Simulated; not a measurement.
# BaN2H6, a composed functional: a self-consistent calculation at fixed positions

Program: an electronic-structure code (development build), plane waves with its own PAW datasets. The system is an isolated atom, molecule or cluster in a periodic box.

## Input

Lengths are in Å, energies in eV and positions fractional. Keys for the starting density, mixing and convergence are left out.

```yaml
crystal:
  lattice:
    - [17.336584, 0.0, 0.0]
    - [0.0, 14.353013, 0.0]
    - [0.0, 0.0, 16.883659]
  atoms:
    - { symbol: Ba, position: [0.525755249, 0.584699298, 0.46658496] }
    - { symbol: "N", position: [0.400721309, 0.471019954, 0.411209888] }
    - { symbol: H, position: [0.386771269, 0.415300702, 0.440306171] }
    - { symbol: H, position: [0.343828767, 0.506281639, 0.419668718] }
    - { symbol: H, position: [0.410760255, 0.453490862, 0.353052394] }
    - { symbol: "N", position: [0.606450177, 0.49936492, 0.604539995] }
    - { symbol: H, position: [0.578233755, 0.441736922, 0.60902112] }
    - { symbol: H, position: [0.656171233, 0.484903839, 0.589454046] }
    - { symbol: H, position: [0.601947514, 0.538457063, 0.646947606] }
kpoints:
  mp_grid: { grid: [1, 1, 1], shift: [0.0, 0.0, 0.0] }
magnetization:
  spin_polarized: false
scf:
  occupations: { method: fermi_dirac }
  lower_state_search: "off"
hamiltonian:
  pseudopotentials: { kind: paw }
  xc: { exchange: { rpw86: 0.5, b88: 0.5 }, correlation: vwn5 }
basis:
  ecutwfc: 420
```

## Result

- Free energy: -6941.7460 eV per cell, -771.3051 eV per atom (its zero depends on the PAW datasets)
- Energy extrapolated to zero smearing: -6941.7392 eV per cell
- Valence electrons: 26
- k-points at the start of the run: 1
- Spin: not polarised

Electrons near each atom are the smooth valence density's integral over a sphere (radii in Å: Ba 1.40, N 1.02, H 0.66). The spheres may overlap, only waves up to 11 Å⁻¹ are summed, and the values aren't ionic charges.

| Atom | Electrons |
|---|---|
| Ba 1 | 7.25 |
| N 2 | 5.41 |
| H 3 | 1.06 |
| H 4 | 0.80 |
| H 5 | 0.94 |
| N 6 | 5.74 |
| H 7 | 1.07 |
| H 8 | 1.16 |
| H 9 | 1.18 |

Long-wave Fourier components of the smooth valence density, as its integral over the cell times exp(-iG·r), in electrons:

| h k l | d, Å | Re | Im |
|---|---|---|---|
| 1 0 0 | 17.337 | -21.7 | 1.61 |
| 0 0 1 | 16.884 | -22.0 | -1.35 |
| 0 1 0 | 14.353 | -23.3 | 3.00 |
| 1 0 1 | 12.095 | 13.4 | 0.23 |
| 1 0 -1 | 12.095 | 23.5 | -2.60 |
| 1 1 0 | 11.056 | 17.8 | -4.52 |
| 1 -1 0 | 11.056 | 20.8 | 1.66 |
| 0 1 1 | 10.935 | 19.8 | -2.07 |
| 0 1 -1 | 10.935 | 19.4 | -3.88 |
| 1 1 1 | 9.249 | -10.3 | 3.74 |
| 1 1 -1 | 9.249 | -19.7 | 4.40 |
| 1 -1 1 | 9.249 | -12.4 | -3.71 |
| 1 -1 -1 | 9.249 | -22.9 | -0.30 |
| 2 0 0 | 8.668 | 11.3 | -2.72 |

This state isn't known to be the ground state.
